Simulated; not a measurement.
# F6K2Au, a composed functional: a self-consistent calculation at fixed positions

Program: an electronic-structure code (development build), plane waves with its own PAW datasets. The cell is a known structure type with other elements put in, then strained and with its atoms displaced. It was generated, and needn't be a real material.

## Input

Lengths are in Å, energies in eV and positions fractional. Keys for the starting density, mixing and convergence are left out.

```yaml
crystal:
  lattice:
    - [5.871281, -0.133406, -0.091345]
    - [-3.051174, 5.404609, -0.002233]
    - [-0.073385, -0.04444, 4.643559]
  atoms:
    - { symbol: F, position: [0.153044, 0.825308, 0.221105] }
    - { symbol: F, position: [0.153949, 0.322287, 0.224061] }
    - { symbol: F, position: [0.671024, 0.83115, 0.237272] }
    - { symbol: F, position: [0.827631, 0.153548, 0.766076] }
    - { symbol: F, position: [0.336618, 0.165915, 0.764492] }
    - { symbol: F, position: [0.816059, 0.659747, 0.778736] }
    - { symbol: K, position: [0.354619, 0.680489, 0.722998] }
    - { symbol: K, position: [0.673578, 0.331511, 0.284936] }
    - { symbol: Au, position: [0.015056, 0.00808, 0.0051] }
kpoints:
  mp_grid: { grid: [4, 4, 4], shift: [0.0, 0.5, 0.0] }
magnetization:
  spin_polarized: false
scf:
  occupations: { method: cold, width: 0.0132 }
  lower_state_search: "off"
hamiltonian:
  pseudopotentials: { kind: paw }
  xc: { exchange: r2scan, correlation: pbe }
basis:
  ecutwfc: 500
```

## Result

- Free energy: -21105.7836 eV per cell, -2345.0871 eV per atom (its zero depends on the PAW datasets)
- Energy extrapolated to zero smearing: -21105.7837 eV per cell
- Valence electrons: 79
- k-points at the start of the run: 32
- Spin: not polarised

Electrons near each atom are the smooth valence density's integral over a sphere (radii in Å: F 0.96, K 1.40, Au 1.40). The spheres may overlap, only waves up to 11 Å⁻¹ are summed, and the values aren't ionic charges.

| Atom | Electrons |
|---|---|
| F 1 | 6.71 |
| F 2 | 6.73 |
| F 3 | 6.68 |
| F 4 | 6.68 |
| F 5 | 6.70 |
| F 6 | 6.68 |
| K 7 | 7.81 |
| K 8 | 7.80 |
| Au 9 | 18.03 |

Long-wave Fourier components of the smooth valence density, as its integral over the cell times exp(-iG·r), in electrons:

| h k l | d, Å | Re | Im |
|---|---|---|---|
| 0 1 0 | 5.333 | 16.0 | -0.37 |
| 1 -1 0 | 5.239 | 15.9 | -0.24 |
| 1 0 0 | 5.045 | 14.4 | 0.46 |
| 0 0 1 | 4.641 | 17.4 | -0.32 |
| 0 1 -1 | 3.536 | 14.1 | -0.16 |
| 1 -1 -1 | 3.507 | 14.6 | -1.02 |
| 1 0 -1 | 3.480 | 15.6 | 1.26 |
| 0 1 1 | 3.468 | 14.1 | 0.15 |
| 1 -1 1 | 3.442 | 14.6 | -0.80 |
| 1 0 1 | 3.355 | 14.2 | -4.67 |
| 1 -2 0 | 3.103 | 11.0 | 0.49 |
| 1 1 0 | 2.982 | 10.2 | -3.03 |
| 2 -1 0 | 2.932 | 9.98 | -1.48 |
| 0 2 0 | 2.667 | -10.3 | -1.99 |

This state isn't known to be the ground state.
